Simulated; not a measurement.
# Sb2Cd2Br2S4, a composed functional: a self-consistent calculation at fixed positions

Program: an electronic-structure code (development build), plane waves with its own PAW datasets. The cell is a known structure type with other elements put in, at an estimated volume, with no exact symmetry. It was generated, and needn't be a real material.

## Input

Lengths are in Å, energies in eV and positions fractional. Keys for the starting density, mixing and convergence are left out.

```yaml
crystal:
  lattice:
    - [0.02131331, 3.97450186, -0.02140481]
    - [6.49590236, -1.9521776, 0.00399892]
    - [0.19824634, 0.05360998, -9.70587376]
  atoms:
    - { symbol: Sb, position: [0.30079, 0.572784, 0.305622] }
    - { symbol: Sb, position: [0.708084, 0.433664, 0.691545] }
    - { symbol: Cd, position: [0.995839, 0.999164, 0.006516] }
    - { symbol: Cd, position: [0.016741, 0.015934, 0.503217] }
    - { symbol: Br, position: [0.37878, 0.738872, 0.926954] }
    - { symbol: Br, position: [0.633478, 0.27331, 0.07686] }
    - { symbol: S, position: [0.360367, 0.690399, 0.556309] }
    - { symbol: S, position: [0.637463, 0.296334, 0.457682] }
    - { symbol: S, position: [0.909012, 0.823416, 0.26143] }
    - { symbol: S, position: [0.090253, 0.168062, 0.737123] }
kpoints:
  mp_grid: { grid: [5, 3, 2], shift: [0.0, 0.5, 0.0] }
magnetization:
  spin_polarized: false
scf:
  occupations: { method: fermi_dirac }
  lower_state_search: "off"
hamiltonian:
  pseudopotentials: { kind: paw }
  xc: { exchange: pbe, correlation: lyp }
basis:
  ecutwfc: 420
```

## Result

- Free energy: -38647.2588 eV per cell, -3864.7259 eV per atom (its zero depends on the PAW datasets)
- Energy extrapolated to zero smearing: -38647.2586 eV per cell
- Valence electrons: 108
- k-points at the start of the run: 16
- Spin: not polarised

Electrons near each atom are the smooth valence density's integral over a sphere (radii in Å: Sb 1.40, Cd 1.40, Br 1.40, S 1.32). The spheres may overlap, only waves up to 11 Å⁻¹ are summed, and the values aren't ionic charges.

| Atom | Electrons |
|---|---|
| Sb 1 | 12.90 |
| Sb 2 | 12.93 |
| Cd 3 | 18.62 |
| Cd 4 | 18.66 |
| Br 5 | 6.09 |
| Br 6 | 6.08 |
| S 7 | 5.29 |
| S 8 | 5.36 |
| S 9 | 5.33 |
| S 10 | 5.33 |

Long-wave Fourier components of the smooth valence density, as the integral over the cell of the density times exp(-iG·r), in electrons:

| h k l | d, Å | Re | Im |
|---|---|---|---|
| 0 0 1 | 9.705 | -9.74 | -0.12 |
| 0 1 0 | 6.505 | 12.7 | -1.23 |
| 0 1 1 | 5.458 | 19.8 | 1.83 |
| 0 1 -1 | 5.351 | -1.02 | 2.41 |
| 0 0 2 | 4.853 | 20.3 | -3.23 |
| 0 1 2 | 3.930 | 29.7 | -3.16 |
| 0 1 -2 | 3.850 | 48.5 | -1.20 |
| 1 0 0 | 3.812 | 20.4 | -0.83 |
| 1 -1 0 | 3.790 | 25.0 | 0.23 |
| 1 0 1 | 3.568 | -9.06 | 1.87 |
| 1 -1 1 | 3.535 | 10.3 | 0.13 |
| 1 0 -1 | 3.528 | 11.2 | 1.85 |
| 1 -1 -1 | 3.525 | -11.2 | 0.91 |
| 0 2 0 | 3.252 | 25.5 | -3.22 |

This state isn't known to be the ground state.
